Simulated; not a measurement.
# Pt4Sn4Hf4, r2SCAN: a self-consistent calculation at fixed positions

Program: an electronic-structure code (development build), plane waves with its own PAW datasets. The cell is strained, with displaced atoms. It was generated, and needn't be a real material.

## Input

Lengths are in Å, energies in eV and positions fractional. Keys for the starting density, mixing and convergence are left out.

```yaml
crystal:
  lattice:
    - [-6.439498, 3.534445, 3.554566]
    - [3.036788, -3.100322, 6.309087]
    - [3.105677, 3.260604, 0.045696]
  atoms:
    - { symbol: Pt, position: [0.261374, 0.403924, 0.182963] }
    - { symbol: Pt, position: [0.242739, 0.913024, 0.586315] }
    - { symbol: Pt, position: [0.761348, 0.120608, 0.372672] }
    - { symbol: Pt, position: [0.743744, 0.608456, 0.930793] }
    - { symbol: Sn, position: [0.009891, 0.979546, 0.037413] }
    - { symbol: Sn, position: [0.016603, 0.508715, 0.497898] }
    - { symbol: Sn, position: [0.489042, 0.759208, 0.238915] }
    - { symbol: Sn, position: [0.509212, 0.211511, 0.743699] }
    - { symbol: Hf, position: [0.135726, 0.181928, 0.582517] }
    - { symbol: Hf, position: [0.111732, 0.675476, 0.092068] }
    - { symbol: Hf, position: [0.636336, 0.940101, 0.849138] }
    - { symbol: Hf, position: [0.615817, 0.459034, 0.304896] }
kpoints:
  mp_grid: { grid: [3, 3, 4], shift: [0.0, 0.5, 0.5] }
magnetization:
  spin_polarized: false
scf:
  occupations: { method: gaussian, width: 0.0153 }
  lower_state_search: "off"
hamiltonian:
  pseudopotentials: { kind: paw }
  xc: r2scan
basis:
  ecutwfc: 500
```

## Result

- Free energy: -137233.5536 eV per cell, -11436.1295 eV per atom (its zero depends on the PAW datasets)
- Energy extrapolated to zero smearing: -137233.5531 eV per cell
- Valence electrons: 232
- k-points at the start of the run: 18
- Spin: not polarised

Electrons near each atom are the smooth valence density's integral over a sphere (radii in Å: Pt 1.40, Sn 1.40, Hf 1.40). The spheres may overlap, only waves up to 11 Å⁻¹ are summed, and the values aren't ionic charges.

| Atom | Electrons |
|---|---|
| Pt 1 | 17.06 |
| Pt 2 | 17.16 |
| Pt 3 | 16.96 |
| Pt 4 | 17.11 |
| Sn 5 | 12.51 |
| Sn 6 | 12.54 |
| Sn 7 | 12.49 |
| Sn 8 | 12.50 |
| Hf 9 | 24.23 |
| Hf 10 | 24.33 |
| Hf 11 | 24.21 |
| Hf 12 | 24.13 |

Long-wave Fourier components of the smooth valence density, as the integral over the cell of the density times exp(-iG·r), in electrons:

| h k l | d, Å | Re | Im |
|---|---|---|---|
| 1 0 0 | 7.876 | 0.55 | -1.72 |
| 0 1 0 | 7.587 | 1.58 | 3.22 |
| 1 -1 0 | 5.876 | 3.41 | -2.20 |
| 1 1 0 | 5.128 | -2.91 | 2.57 |
| 0 0 1 | 4.383 | 1.29 | -16.2 |
| 1 0 -1 | 4.269 | -1.75 | 17.2 |
| 2 0 0 | 3.938 | -13.4 | -81.3 |
| 0 1 -1 | 3.866 | -15.5 | -3.08 |
| 0 2 0 | 3.793 | 21.9 | -11.7 |
| 1 -1 -1 | 3.773 | -5.36 | 2.98 |
| 0 1 1 | 3.728 | -0.78 | 88.1 |
| 2 -1 0 | 3.707 | -7.45 | -5.37 |
| 1 1 -1 | 3.670 | -19.6 | 76.7 |
| 1 -2 0 | 3.614 | -13.9 | 63.5 |

This state isn't known to be the ground state.
